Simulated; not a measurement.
# Ag8Se4, PBE: a self-consistent calculation at fixed positions

Program: an electronic-structure code (development build), plane waves with its own PAW datasets. The cell matches entry 1509714 of the Crystallography Open Database, at 1.043 times its volume per atom.

## Input

Lengths are in Å, energies in eV and positions fractional. Keys for the starting density, mixing and convergence are left out.

```yaml
crystal:
  lattice:
    - [7.149977, 0.0, 0.0]
    - [0.0, 7.961322, 0.0]
    - [0.0, 0.0, 4.391405]
  atoms:
    - { symbol: Ag, position: [0.393, 0.0, 0.0] }
    - { symbol: Ag, position: [0.607, 0.0, 0.5] }
    - { symbol: Ag, position: [0.378, 0.5, 0.0] }
    - { symbol: Ag, position: [0.622, 0.5, 0.5] }
    - { symbol: Ag, position: [0.121, 0.225, 0.022] }
    - { symbol: Ag, position: [0.879, 0.775, 0.522] }
    - { symbol: Ag, position: [0.121, 0.775, 0.978] }
    - { symbol: Ag, position: [0.879, 0.225, 0.478] }
    - { symbol: Se, position: [0.298, 0.275, 0.522] }
    - { symbol: Se, position: [0.702, 0.725, 0.022] }
    - { symbol: Se, position: [0.298, 0.725, 0.478] }
    - { symbol: Se, position: [0.702, 0.275, 0.978] }
kpoints:
  mp_grid: { grid: [3, 3, 4], shift: [0.0, 0.0, 0.5] }
magnetization:
  spin_polarized: false
scf:
  occupations: { method: fermi_dirac }
  lower_state_search: "off"
hamiltonian:
  pseudopotentials: { kind: paw }
  xc: pbe
basis:
  ecutwfc: 420
```

## Result

- Free energy: -82599.1457 eV per cell, -6883.2621 eV per atom (its zero depends on the PAW datasets)
- Energy extrapolated to zero smearing: -82599.1021 eV per cell
- Valence electrons: 216
- k-points at the start of the run: 8
- Spin: not polarised

Electrons near each atom are the smooth valence density's integral over a sphere (radii in Å: Ag 1.40, Se 1.40). The spheres may overlap, only waves up to 11 Å⁻¹ are summed, and the values aren't ionic charges.

| Atom | Electrons |
|---|---|
| Ag 1 | 18.07 |
| Ag 2 | 18.07 |
| Ag 3 | 18.02 |
| Ag 4 | 18.02 |
| Ag 5 | 18.16 |
| Ag 6 | 18.16 |
| Ag 7 | 18.16 |
| Ag 8 | 18.16 |
| Se 9 | 14.97 |
| Se 10 | 14.97 |
| Se 11 | 14.97 |
| Se 12 | 14.97 |

Long-wave Fourier components of the smooth valence density, as the integral over the cell of the density times exp(-iG·r), in electrons:

| h k l | d, Å | Re | Im |
|---|---|---|---|
| 0 1 0 | 7.961 | 1.77 | 0.00 |
| 1 0 0 | 7.150 | -19.5 | 0.00 |
| 1 1 0 | 5.320 | 7.97 | 0.00 |
| 1 -1 0 | 5.320 | 7.97 | 0.00 |
| 0 2 0 | 3.981 | -45.1 | 0.00 |
| 0 1 1 | 3.845 | -1.20 | 0.00 |
| 0 1 -1 | 3.845 | 1.20 | 0.00 |
| 1 0 1 | 3.742 | 0.00 | -30.8 |
| 1 0 -1 | 3.742 | 0.00 | -30.8 |
| 2 0 0 | 3.575 | -29.4 | 0.00 |
| 1 2 0 | 3.478 | -66.5 | 0.00 |
| 1 -2 0 | 3.478 | -66.5 | 0.00 |
| 1 1 1 | 3.387 | -7.28 | -10.8 |
| 1 1 -1 | 3.387 | 7.28 | -10.8 |

This state isn't known to be the ground state.
